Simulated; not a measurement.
# Os4Hf4, a composed functional: a self-consistent calculation at fixed positions

Program: an electronic-structure code (development build), plane waves with its own PAW datasets. The cell is strained, with displaced atoms. It was generated, and needn't be a real material.

## Input

Lengths are in Å, energies in eV and positions fractional. Keys for the starting density, mixing and convergence are left out.

```yaml
crystal:
  lattice:
    - [3.147131, 3.136686, -3.127092]
    - [-3.17332, 3.172741, 3.136959]
    - [3.147107, -0.008161, 3.118907]
  atoms:
    - { symbol: Os, position: [0.256178, 0.253979, 0.520438] }
    - { symbol: Os, position: [0.75059, 0.741728, 0.483819] }
    - { symbol: Os, position: [0.479088, 0.000217, 0.004217] }
    - { symbol: Os, position: [0.984282, 0.494709, 0.987201] }
    - { symbol: Hf, position: [0.005805, 0.990743, 0.989633] }
    - { symbol: Hf, position: [0.497661, 0.492807, 0.98195] }
    - { symbol: Hf, position: [0.749034, 0.251101, 0.489585] }
    - { symbol: Hf, position: [0.244785, 0.746391, 0.48291] }
kpoints:
  mp_grid: { grid: [4, 4, 4], shift: [0.5, 0.5, 0.5] }
magnetization:
  spin_polarized: false
scf:
  occupations: { method: fermi_dirac }
  lower_state_search: "off"
hamiltonian:
  pseudopotentials: { kind: paw }
  xc:
    exchange: { pbe: { weight: 1.0, kappa: 0.742, mu: 0.1709 } }
    correlation: pbe
basis:
  ecutwfc: 420
```

## Result

- Free energy: -107847.2929 eV per cell, -13480.9116 eV per atom (its zero depends on the PAW datasets)
- Energy extrapolated to zero smearing: -107847.2669 eV per cell
- Valence electrons: 168
- k-points at the start of the run: 32
- Spin: not polarised

Electrons near each atom are the smooth valence density's integral over a sphere (radii in Å: Os 1.40, Hf 1.40). The spheres may overlap, only waves up to 11 Å⁻¹ are summed, and the values aren't ionic charges.

| Atom | Electrons |
|---|---|
| Os 1 | 15.21 |
| Os 2 | 15.16 |
| Os 3 | 15.19 |
| Os 4 | 15.19 |
| Hf 5 | 24.56 |
| Hf 6 | 24.60 |
| Hf 7 | 24.54 |
| Hf 8 | 24.55 |

Long-wave Fourier components of the smooth valence density, as its integral over the cell times exp(-iG·r), in electrons:

| h k l | d, Å | Re | Im |
|---|---|---|---|
| 0 1 0 | 5.166 | -1.69 | -0.18 |
| 1 0 0 | 5.127 | 0.17 | -1.55 |
| 1 -1 0 | 4.449 | 0.02 | -6.47 |
| 0 0 1 | 4.431 | 0.11 | 1.11 |
| 0 1 -1 | 3.377 | -1.76 | 1.87 |
| 1 0 1 | 3.356 | 1.46 | -1.34 |
| 0 1 1 | 3.350 | 4.62 | -1.98 |
| 1 0 -1 | 3.349 | -1.59 | -1.48 |
| 1 1 0 | 3.155 | 33.9 | 0.08 |
| 1 -1 1 | 3.154 | 33.8 | 3.00 |
| 1 -1 -1 | 3.125 | 33.5 | -9.13 |
| 1 -2 0 | 2.693 | -0.51 | -2.01 |
| 2 -1 0 | 2.676 | -0.64 | -1.08 |
| 0 2 0 | 2.583 | -0.10 | 2.85 |

This state isn't known to be the ground state.
